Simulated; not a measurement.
# H8Br2N4Zn, PBE: a self-consistent calculation at fixed positions

Program: an electronic-structure code (development build), plane waves with its own PAW datasets. The cell is a known structure type with other elements put in, then strained and with its atoms displaced. It was generated, and needn't be a real material.

## Input

Lengths are in Å, energies in eV and positions fractional. Keys for the starting density, mixing and convergence are left out.

```yaml
crystal:
  lattice:
    - [4.763971, 4.136602, 0.047217]
    - [4.681629, -4.043136, -0.049783]
    - [1.162955, -0.037239, -4.121401]
  atoms:
    - { symbol: H, position: [0.318769, 0.99872, 0.454695] }
    - { symbol: H, position: [0.010093, 0.665516, 0.530644] }
    - { symbol: H, position: [0.678797, 0.000757, 0.549613] }
    - { symbol: H, position: [0.996148, 0.332374, 0.470485] }
    - { symbol: Br, position: [0.286423, 0.291242, 0.005953] }
    - { symbol: Br, position: [0.706606, 0.722778, 0.004274] }
    - { symbol: "N", position: [0.24405, 0.854475, 0.608672] }
    - { symbol: "N", position: [0.137877, 0.746189, 0.389856] }
    - { symbol: "N", position: [0.758286, 0.147731, 0.377901] }
    - { symbol: "N", position: [0.857172, 0.233536, 0.622002] }
    - { symbol: H, position: [0.385078, 0.734, 0.666644] }
    - { symbol: H, position: [0.26096, 0.611327, 0.338403] }
    - { symbol: H, position: [0.613664, 0.262708, 0.32747] }
    - { symbol: H, position: [0.732292, 0.377349, 0.667803] }
    - { symbol: Zn, position: [0.99561, 0.987973, 0.998859] }
kpoints:
  mp_grid: { grid: [3, 3, 5], shift: [0.5, 0.0, 0.0] }
magnetization:
  spin_polarized: false
scf:
  occupations: { method: cold, width: 0.1421 }
  lower_state_search: "off"
hamiltonian:
  pseudopotentials: { kind: paw }
  xc: pbe
basis:
  ecutwfc: 420
```

## Result

- Free energy: -10551.6277 eV per cell, -703.4418 eV per atom (its zero depends on the PAW datasets)
- Energy extrapolated to zero smearing: -10551.6277 eV per cell
- Valence electrons: 54
- k-points at the start of the run: 23
- Spin: not polarised

Electrons near each atom are the smooth valence density's integral over a sphere (radii in Å: H 0.66, Br 1.40, N 1.02, Zn 1.40). The spheres may overlap, only waves up to 11 Å⁻¹ are summed, and the values aren't ionic charges.

| Atom | Electrons |
|---|---|
| H 1 | 0.83 |
| H 2 | 0.94 |
| H 3 | 0.77 |
| H 4 | 0.76 |
| Br 5 | 6.08 |
| Br 6 | 6.11 |
| N 7 | 5.18 |
| N 8 | 5.26 |
| N 9 | 5.17 |
| N 10 | 5.15 |
| H 11 | 0.82 |
| H 12 | 0.85 |
| H 13 | 0.82 |
| H 14 | 0.79 |
| Zn 15 | 11.14 |

Long-wave Fourier components of the smooth valence density, as its integral over the cell times exp(-iG·r), in electrons:

| h k l | d, Å | Re | Im |
|---|---|---|---|
| 1 0 0 | 6.157 | 13.7 | 0.27 |
| 0 1 0 | 6.002 | 13.6 | 0.84 |
| 1 1 0 | 4.544 | 15.6 | 1.75 |
| 0 0 1 | 4.120 | 2.65 | -0.23 |
| 1 -1 0 | 4.088 | 3.17 | 0.45 |
| 0 1 1 | 3.760 | 4.25 | 0.76 |
| 1 0 1 | 3.723 | 3.66 | 0.74 |
| 1 1 1 | 3.575 | 0.39 | 1.28 |
| 1 0 -1 | 3.188 | 2.94 | 0.45 |
| 0 1 -1 | 3.122 | 3.46 | 0.05 |
| 2 0 0 | 3.079 | -5.55 | 0.18 |
| 0 2 0 | 3.001 | -5.82 | 0.91 |
| 1 -1 -1 | 2.937 | 23.0 | -0.07 |
| 1 -1 1 | 2.868 | 22.0 | -0.01 |

This state isn't known to be the ground state.
